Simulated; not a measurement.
# HfCo2Ga, r2SCAN +U: a self-consistent calculation at fixed positions

Program: an electronic-structure code (development build), plane waves with its own PAW datasets. The cell is a known structure type with other elements put in, then strained and with its atoms displaced. It was generated, and needn't be a real material.

## Input

Lengths are in Å, energies in eV and positions fractional. Keys for the starting density, mixing and convergence are left out.

```yaml
crystal:
  lattice:
    - [0.010855, 3.060895, 3.01057]
    - [2.916338, 0.125694, 2.895731]
    - [3.004428, 3.034147, 0.037603]
  atoms:
    - { symbol: Hf, position: [0.060057, 0.994089, 0.973654] }
    - { symbol: Co, position: [0.344419, 0.141239, 0.300053] }
    - { symbol: Co, position: [0.715999, 0.769754, 0.751294] }
    - { symbol: Ga, position: [0.510928, 0.452958, 0.454482] }
kpoints:
  mp_grid: { grid: [5, 6, 5], shift: [0.5, 0.5, 0.5] }
magnetization:
  spin_polarized: false
scf:
  occupations: { method: fermi_dirac }
  lower_state_search: "off"
hamiltonian:
  pseudopotentials: { kind: paw }
  xc: r2scan
  hubbard: { projectors: atomic, sites: [{ species: Co, l: d, u_eff: 1.83 }] }
basis:
  ecutwfc: 500
```

## Result

- Free energy: -29783.8839 eV per cell, -7445.9710 eV per atom (its zero depends on the PAW datasets)
- Energy extrapolated to zero smearing: -29783.8386 eV per cell
- Valence electrons: 73
- k-points at the start of the run: 75
- Spin: not polarised

Electrons near each atom are the smooth valence density's integral over a sphere (radii in Å: Hf 1.40, Co 1.39, Ga 1.40). The spheres may overlap, only waves up to 11 Å⁻¹ are summed, and the values aren't ionic charges.

| Atom | Electrons |
|---|---|
| Hf 1 | 24.50 |
| Co 2 | 17.38 |
| Co 3 | 17.36 |
| Ga 4 | 12.78 |

Eigenvalues of the Hubbard occupation matrices (for one spin):

- Co 2 3d: 0.75 0.77 0.91 0.91 0.92
- Co 3 3d: 0.76 0.77 0.90 0.91 0.92

Long-wave Fourier components of the smooth valence density, as the integral over the cell of the density times exp(-iG·r), in electrons:

| h k l | d, Å | Re | Im |
|---|---|---|---|
| 1 1 1 | 3.480 | 14.4 | -8.46 |
| 1 0 0 | 3.465 | -2.68 | -4.32 |
| 0 0 1 | 3.423 | 5.16 | 1.04 |
| 0 1 0 | 3.289 | 19.4 | 0.78 |
| 1 0 1 | 2.980 | 5.71 | 5.72 |
| 0 1 1 | 2.953 | 0.19 | 5.61 |
| 1 1 0 | 2.931 | -0.07 | -5.97 |
| 2 1 1 | 2.146 | 34.4 | -8.19 |
| 1 1 2 | 2.135 | 36.9 | 0.59 |
| 1 0 -1 | 2.109 | 37.1 | -9.64 |
| 1 -1 0 | 2.062 | 30.2 | -13.7 |
| 1 2 1 | 2.052 | 35.9 | 7.27 |
| 0 1 -1 | 2.037 | 34.3 | 5.55 |
| 2 1 2 | 1.832 | -5.25 | -3.63 |

This state isn't known to be the ground state. Spin polarisation was switched off, and a magnetic state may lie much lower.
